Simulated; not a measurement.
# Sn4Pd4Ce4, a composed functional: a self-consistent calculation at fixed positions

Program: an electronic-structure code (development build), plane waves with its own PAW datasets. The cell is strained, with displaced atoms. It was generated, and needn't be a real material.

## Input

Lengths are in Å, energies in eV and positions fractional. Keys for the starting density, mixing and convergence are left out.

```yaml
crystal:
  lattice:
    - [7.712977, 0.003517, -0.021064]
    - [0.002194, 4.782297, -0.028202]
    - [-0.022301, -0.047857, 8.138999]
  atoms:
    - { symbol: Sn, position: [0.306276, 0.251338, 0.411094] }
    - { symbol: Sn, position: [0.1895, 0.754555, 0.895433] }
    - { symbol: Sn, position: [0.796731, 0.2768, 0.0979] }
    - { symbol: Sn, position: [0.688683, 0.752501, 0.583679] }
    - { symbol: Pd, position: [0.214681, 0.236105, 0.093874] }
    - { symbol: Pd, position: [0.311589, 0.733534, 0.57742] }
    - { symbol: Pd, position: [0.702667, 0.240117, 0.407852] }
    - { symbol: Pd, position: [0.816878, 0.722807, 0.914998] }
    - { symbol: Ce, position: [0.005101, 0.24535, 0.693601] }
    - { symbol: Ce, position: [0.489663, 0.745289, 0.205956] }
    - { symbol: Ce, position: [0.514195, 0.269021, 0.785435] }
    - { symbol: Ce, position: [0.004038, 0.729647, 0.293213] }
kpoints:
  mp_grid: { grid: [3, 4, 3], shift: [0.5, 0.0, 0.0] }
magnetization:
  spin_polarized: false
scf:
  occupations: { method: fermi_dirac, width: 0.0779 }
  lower_state_search: "off"
hamiltonian:
  pseudopotentials: { kind: paw }
  xc: { exchange: { rpw86: 0.53, rpbe: 0.47 }, correlation: lda }
basis:
  ecutwfc: 420
```

## Result

- Free energy: -79369.3065 eV per cell, -6614.1089 eV per atom (its zero depends on the PAW datasets)
- Energy extrapolated to zero smearing: -79369.0231 eV per cell
- Valence electrons: 176
- k-points at the start of the run: 19
- Spin: not polarised

Electrons near each atom are the smooth valence density's integral over a sphere (radii in Å: Sn 1.40, Pd 1.40, Ce 1.40). The spheres may overlap, only waves up to 11 Å⁻¹ are summed, and the values aren't ionic charges.

| Atom | Electrons |
|---|---|
| Sn 1 | 12.47 |
| Sn 2 | 12.40 |
| Sn 3 | 12.44 |
| Sn 4 | 12.43 |
| Pd 5 | 17.29 |
| Pd 6 | 17.36 |
| Pd 7 | 17.35 |
| Pd 8 | 17.31 |
| Ce 9 | 9.31 |
| Ce 10 | 9.31 |
| Ce 11 | 9.31 |
| Ce 12 | 9.31 |

Long-wave Fourier components of the smooth valence density, as its integral over the cell times exp(-iG·r), in electrons:

| h k l | d, Å | Re | Im |
|---|---|---|---|
| 0 0 1 | 8.139 | -3.08 | -2.20 |
| 1 0 0 | 7.713 | -1.44 | -0.66 |
| 1 0 -1 | 5.614 | 21.6 | -0.86 |
| 1 0 1 | 5.583 | 21.1 | 1.96 |
| 0 1 0 | 4.782 | -5.32 | -0.07 |
| 0 1 -1 | 4.144 | 24.0 | 1.65 |
| 0 1 1 | 4.102 | -27.6 | -1.08 |
| 0 0 2 | 4.069 | 18.3 | -0.45 |
| 1 1 0 | 4.066 | 0.63 | -1.06 |
| 1 -1 0 | 4.063 | -1.62 | -4.82 |
| 2 0 0 | 3.856 | -47.3 | 3.39 |
| 1 1 -1 | 3.656 | -13.0 | -3.49 |
| 1 -1 1 | 3.645 | 12.0 | -9.31 |
| 1 -1 -1 | 3.625 | 12.2 | -11.9 |

This state isn't known to be the ground state.
